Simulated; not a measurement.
# Gd2Ti2Ge2, PBE: a self-consistent calculation at fixed positions

Program: an electronic-structure code (development build), plane waves with its own PAW datasets. The cell is a crystal's, with a point defect. It was generated, and needn't be a real material.

## Input

Lengths are in Å, energies in eV and positions fractional. Keys for the starting density, mixing and convergence are left out.

```yaml
crystal:
  lattice:
    - [-0.008249, 4.090884, -0.008777]
    - [4.196181, -0.008249, 0.085089]
    - [1.932464, 2.057977, -7.666681]
  atoms:
    - { symbol: Gd, position: [0.360703, 0.334583, 0.334988] }
    - { symbol: Ti, position: [0.669505, 0.63759, 0.664318] }
    - { symbol: Ge, position: [0.146277, 0.125915, 0.711064] }
    - { symbol: Ge, position: [0.886857, 0.880785, 0.295565] }
    - { symbol: Gd, position: [0.48043, 0.993802, 0.013626] }
    - { symbol: Ti, position: [0.98514, 0.492898, 0.021008] }
kpoints:
  mp_grid: { grid: [5, 5, 3], shift: [0.5, 0.0, 0.0] }
magnetization:
  spin_polarized: true
scf:
  occupations: { method: fermi_dirac }
hamiltonian:
  pseudopotentials: { kind: paw }
  xc: pbe
basis:
  ecutwfc: 420
```

## Result

- Free energy: -32255.4476 eV per cell, -5375.9079 eV per atom (its zero depends on the PAW datasets)
- Energy extrapolated to zero smearing: -32255.3464 eV per cell
- Valence electrons: 88
- k-points at the start of the run: 38
- Spin: collinear
- Total spin moment of the cell: about 16.9 μB

Electrons near each atom are the smooth valence density's integral over a sphere (radii in Å: Gd 1.40, Ti 1.40, Ge 1.40). The spheres may overlap, only waves up to 11 Å⁻¹ are summed, and the values aren't ionic charges. The spin moments are the program's own, from other spheres that don't overlap.

| Atom | Electrons | Spin moment, μB |
|---|---|---|
| Gd 1 | 15.83 | 7.04 |
| Ti 2 | 10.48 | 0.79 |
| Ge 3 | 12.93 | -0.07 |
| Ge 4 | 13.16 | -0.06 |
| Gd 5 | 15.99 | 7.15 |
| Ti 6 | 10.82 | 0.95 |

Long-wave Fourier components of the smooth valence density, as its integral over the cell times exp(-iG·r), in electrons:

| h k l | d, Å | Re | Im |
|---|---|---|---|
| 0 0 1 | 7.700 | 6.34 | -7.32 |
| 0 1 0 | 4.089 | 7.93 | -4.64 |
| 0 1 1 | 4.005 | 5.79 | 2.58 |
| 1 0 1 | 3.958 | -1.15 | 2.16 |
| 1 0 0 | 3.950 | -1.16 | -4.47 |
| 0 0 2 | 3.850 | -8.36 | -0.19 |
| 0 1 -1 | 3.315 | 4.70 | 1.39 |
| 1 0 2 | 3.206 | -4.25 | -0.01 |
| 1 0 -1 | 3.193 | -2.60 | -1.06 |
| 0 1 2 | 3.184 | 2.19 | 2.72 |
| 1 -1 0 | 2.934 | 18.8 | -5.87 |
| 1 1 1 | 2.923 | 18.0 | -4.18 |
| 1 -1 1 | 2.771 | -28.9 | -0.04 |
| 1 1 0 | 2.756 | -22.0 | 0.30 |

This state isn't known to be the ground state.
